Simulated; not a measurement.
# Ti2O4, PBE: a self-consistent calculation at fixed positions

Program: an electronic-structure code (development build), plane waves with its own PAW datasets. The cell is strained, with displaced atoms. It was generated, and needn't be a real material.

## Input

Lengths are in Å, energies in eV and positions fractional. Keys for the starting density, mixing and convergence are left out.

```yaml
crystal:
  lattice:
    - [-1.86014126, 1.84923646, 4.76786489]
    - [1.88421356, -1.92476618, 4.80745434]
    - [1.87027576, 1.93490068, -4.79788617]
  atoms:
    - { symbol: Ti, position: [0.00061606, 0.96182787, 0.97883676], spin: 1.0 }
    - { symbol: Ti, position: [0.74474537, 0.23841106, 0.4889855], spin: 1.0 }
    - { symbol: O, position: [0.18575429, 0.18373081, 0.01366495] }
    - { symbol: O, position: [0.9164831, 0.43276499, 0.49733227] }
    - { symbol: O, position: [0.56658101, 0.0767062, 0.50926648] }
    - { symbol: O, position: [0.82465598, 0.8000733, 0.97548197] }
kpoints:
  mp_grid: { grid: [5, 5, 7], shift: [0.5, 0.5, 0.0] }
magnetization:
  spin_polarized: true
scf:
  occupations: { method: fermi_dirac }
hamiltonian:
  pseudopotentials: { kind: paw }
  xc: pbe
basis:
  ecutwfc: 420
```

## Result

- Free energy: -7272.8361 eV per cell, -1212.1393 eV per atom (its zero depends on the PAW datasets)
- Energy extrapolated to zero smearing: -7272.8361 eV per cell
- Valence electrons: 48
- k-points at the start of the run: 88
- Spin: collinear, with every site's spin moment under 0.01 μB

Electrons near each atom are the smooth valence density's integral over a sphere (radii in Å: Ti 1.40, O 0.95). The spheres may overlap, only waves up to 11 Å⁻¹ are summed, and the values aren't ionic charges.

| Atom | Electrons |
|---|---|
| Ti 1 | 13.24 |
| Ti 2 | 12.83 |
| O 3 | 5.84 |
| O 4 | 5.93 |
| O 5 | 5.86 |
| O 6 | 6.00 |

Long-wave Fourier components of the smooth valence density, as its integral over the cell times exp(-iG·r), in electrons:

| h k l | d, Å | Re | Im |
|---|---|---|---|
| 1 1 -1 | 4.787 | 0.28 | 1.00 |
| 0 1 -1 | 3.538 | 12.6 | 12.9 |
| 0 1 0 | 3.501 | 11.7 | -10.2 |
| 1 0 0 | 3.500 | 11.6 | 12.2 |
| 1 0 -1 | 3.489 | 13.1 | -13.5 |
| 0 0 1 | 2.672 | -0.09 | 0.86 |
| 1 -1 0 | 2.658 | -0.20 | -2.72 |
| 1 2 -2 | 2.459 | -1.81 | 2.76 |
| 1 2 -1 | 2.438 | -2.33 | 0.19 |
| 2 1 -2 | 2.425 | -0.80 | -1.02 |
| 2 1 -1 | 2.421 | -1.90 | 2.53 |
| 2 2 -2 | 2.394 | 7.99 | 1.55 |
| 1 1 -2 | 2.341 | 2.98 | -0.49 |
| 0 2 -1 | 2.338 | 1.58 | 2.28 |

This state isn't known to be the ground state.
